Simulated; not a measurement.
# Be2Ni2Si8, a composed functional: a self-consistent calculation at fixed positions

Program: an electronic-structure code (development build), plane waves with its own PAW datasets. The cell is a known structure type with other elements put in, at an estimated volume. It was generated, and needn't be a real material.

## Input

Lengths are in Å, energies in eV and positions fractional. Keys for the starting density, mixing and convergence are left out.

```yaml
crystal:
  lattice:
    - [3.984311, 0.0, 0.0]
    - [1.992155, -6.941482, 0.0]
    - [0.0, 0.0, -5.563723]
  atoms:
    - { symbol: Be, position: [0.14581, 0.70838, 0.24417] }
    - { symbol: Be, position: [0.85419, 0.29162, 0.74417] }
    - { symbol: Ni, position: [0.41216, 0.17568, 0.2805] }
    - { symbol: Ni, position: [0.58784, 0.82432, 0.7805] }
    - { symbol: Si, position: [0.302, 0.396, 0.4826] }
    - { symbol: Si, position: [0.698, 0.604, 0.9826] }
    - { symbol: Si, position: [0.3329, 0.3342, 0.0107] }
    - { symbol: Si, position: [0.6671, 0.6658, 0.5107] }
    - { symbol: Si, position: [0.5243, 0.9514, 0.0939] }
    - { symbol: Si, position: [0.4757, 0.0486, 0.5939] }
    - { symbol: Si, position: [0.9202, 0.1596, 0.2853] }
    - { symbol: Si, position: [0.0798, 0.8404, 0.7853] }
kpoints:
  mp_grid: { grid: [5, 3, 3], shift: [0.5, 0.5, 0.0] }
magnetization:
  spin_polarized: false
scf:
  occupations: { method: cold, width: 0.2664 }
  lower_state_search: "off"
hamiltonian:
  pseudopotentials: { kind: paw }
  xc: { exchange: { slater: 0.27, pbe: 0.73 }, correlation: lyp }
basis:
  ecutwfc: 420
```

## Result

- Free energy: -16796.1828 eV per cell, -1399.6819 eV per atom (its zero depends on the PAW datasets)
- Energy extrapolated to zero smearing: -16796.1757 eV per cell
- Valence electrons: 72
- k-points at the start of the run: 16
- Spin: not polarised

Electrons near each atom are the smooth valence density's integral over a sphere (radii in Å: Be 1.31, Ni 1.38, Si 1.40). The spheres may overlap, only waves up to 11 Å⁻¹ are summed, and the values aren't ionic charges.

| Atom | Electrons |
|---|---|
| Be 1 | 1.82 |
| Be 2 | 1.82 |
| Ni 3 | 20.22 |
| Ni 4 | 20.22 |
| Si 5 | 4.07 |
| Si 6 | 4.07 |
| Si 7 | 4.16 |
| Si 8 | 4.16 |
| Si 9 | 4.77 |
| Si 10 | 4.77 |
| Si 11 | 4.19 |
| Si 12 | 4.19 |

Long-wave Fourier components of the smooth valence density, as its integral over the cell times exp(-iG·r), in electrons:

| h k l | d, Å | Re | Im |
|---|---|---|---|
| 0 1 0 | 6.941 | 15.7 | 0.00 |
| 0 1 1 | 4.341 | -28.6 | 6.17 |
| 0 1 -1 | 4.341 | 28.6 | 6.17 |
| 1 1 0 | 3.830 | -28.0 | 0.00 |
| 1 0 0 | 3.830 | -28.0 | 0.00 |
| 0 2 0 | 3.471 | -18.2 | 0.00 |
| 1 1 1 | 3.155 | 14.5 | -3.02 |
| 1 1 -1 | 3.155 | -14.5 | -3.02 |
| 1 0 1 | 3.155 | -14.5 | 3.01 |
| 1 0 -1 | 3.155 | 14.5 | 3.01 |
| 1 2 0 | 3.019 | 3.50 | 0.00 |
| 1 -1 0 | 3.019 | 3.49 | 0.00 |
| 0 2 1 | 2.945 | -22.9 | 5.37 |
| 0 2 -1 | 2.945 | 22.9 | 5.37 |

This state isn't known to be the ground state.
